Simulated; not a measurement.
# MnNi2As2O8, a composed functional: a self-consistent calculation at fixed positions

Program: an electronic-structure code (development build), plane waves with its own PAW datasets. The cell is a known structure type with other elements put in, at an estimated volume. It was generated, and needn't be a real material.

## Input

Lengths are in Å, energies in eV and positions fractional. Keys for the starting density, mixing and convergence are left out.

```yaml
crystal:
  lattice:
    - [4.57171503, 0.0, 0.0]
    - [1.82504634, 4.99365204, 0.0]
    - [0.40994094, 1.69922904, 6.16126766]
  atoms:
    - { symbol: Mn, position: [0.0, 0.0, 0.0] }
    - { symbol: Ni, position: [0.2932, 0.28014, 0.31066] }
    - { symbol: Ni, position: [0.7068, 0.71986, 0.68934] }
    - { symbol: As, position: [0.37203, 0.3199, 0.78682] }
    - { symbol: As, position: [0.62797, 0.6801, 0.21318] }
    - { symbol: O, position: [0.798, 0.3928, 0.3243] }
    - { symbol: O, position: [0.202, 0.6072, 0.6757] }
    - { symbol: O, position: [0.311, 0.6921, 0.1636] }
    - { symbol: O, position: [0.689, 0.3079, 0.8364] }
    - { symbol: O, position: [0.2297, 0.2256, 0.9932] }
    - { symbol: O, position: [0.7703, 0.7744, 0.0068] }
    - { symbol: O, position: [0.3801, 0.1346, 0.6523] }
    - { symbol: O, position: [0.6199, 0.8654, 0.3477] }
kpoints:
  mp_grid: { grid: [4, 4, 3], shift: [0.5, 0.0, 0.5] }
magnetization:
  spin_polarized: false
scf:
  occupations: { method: methfessel_paxton, width: 0.2675 }
  lower_state_search: "off"
hamiltonian:
  pseudopotentials: { kind: paw }
  xc: { exchange: slater, correlation: none }
basis:
  ecutwfc: 420
```

## Result

- Free energy: -28876.9887 eV per cell, -2221.3068 eV per atom (its zero depends on the PAW datasets)
- Energy extrapolated to zero smearing: -28876.9736 eV per cell
- Valence electrons: 129
- k-points at the start of the run: 24
- Spin: not polarised

Electrons near each atom are the smooth valence density's integral over a sphere (radii in Å: Mn 1.40, Ni 1.38, As 1.40, O 0.95). The spheres may overlap, only waves up to 11 Å⁻¹ are summed, and the values aren't ionic charges.

| Atom | Electrons |
|---|---|
| Mn 1 | 15.61 |
| Ni 2 | 17.26 |
| Ni 3 | 17.26 |
| As 4 | 21.17 |
| As 5 | 21.17 |
| O 6 | 6.10 |
| O 7 | 6.10 |
| O 8 | 6.13 |
| O 9 | 6.13 |
| O 10 | 6.16 |
| O 11 | 6.16 |
| O 12 | 6.09 |
| O 13 | 6.09 |

Long-wave Fourier components of the smooth valence density, as its integral over the cell times exp(-iG·r), in electrons:

| h k l | d, Å | Re | Im |
|---|---|---|---|
| 0 0 1 | 6.161 | 12.5 | 0.00 |
| 0 1 0 | 4.814 | -7.22 | 0.00 |
| 0 1 1 | 4.404 | 13.5 | 0.00 |
| 1 0 0 | 4.292 | -19.4 | 0.00 |
| 1 1 0 | 3.934 | -29.1 | 0.00 |
| 1 1 1 | 3.641 | 2.07 | 0.00 |
| 1 0 -1 | 3.576 | 16.9 | 0.00 |
| 1 0 1 | 3.470 | 8.47 | 0.00 |
| 0 1 -1 | 3.382 | 9.18 | 0.00 |
| 0 0 2 | 3.081 | -30.9 | 0.00 |
| 1 1 -1 | 3.065 | 32.6 | 0.00 |
| 0 1 2 | 2.979 | 58.7 | 0.00 |
| 1 -1 0 | 2.770 | 48.7 | 0.00 |
| 1 -1 -1 | 2.709 | 0.94 | 0.00 |

This state isn't known to be the ground state.
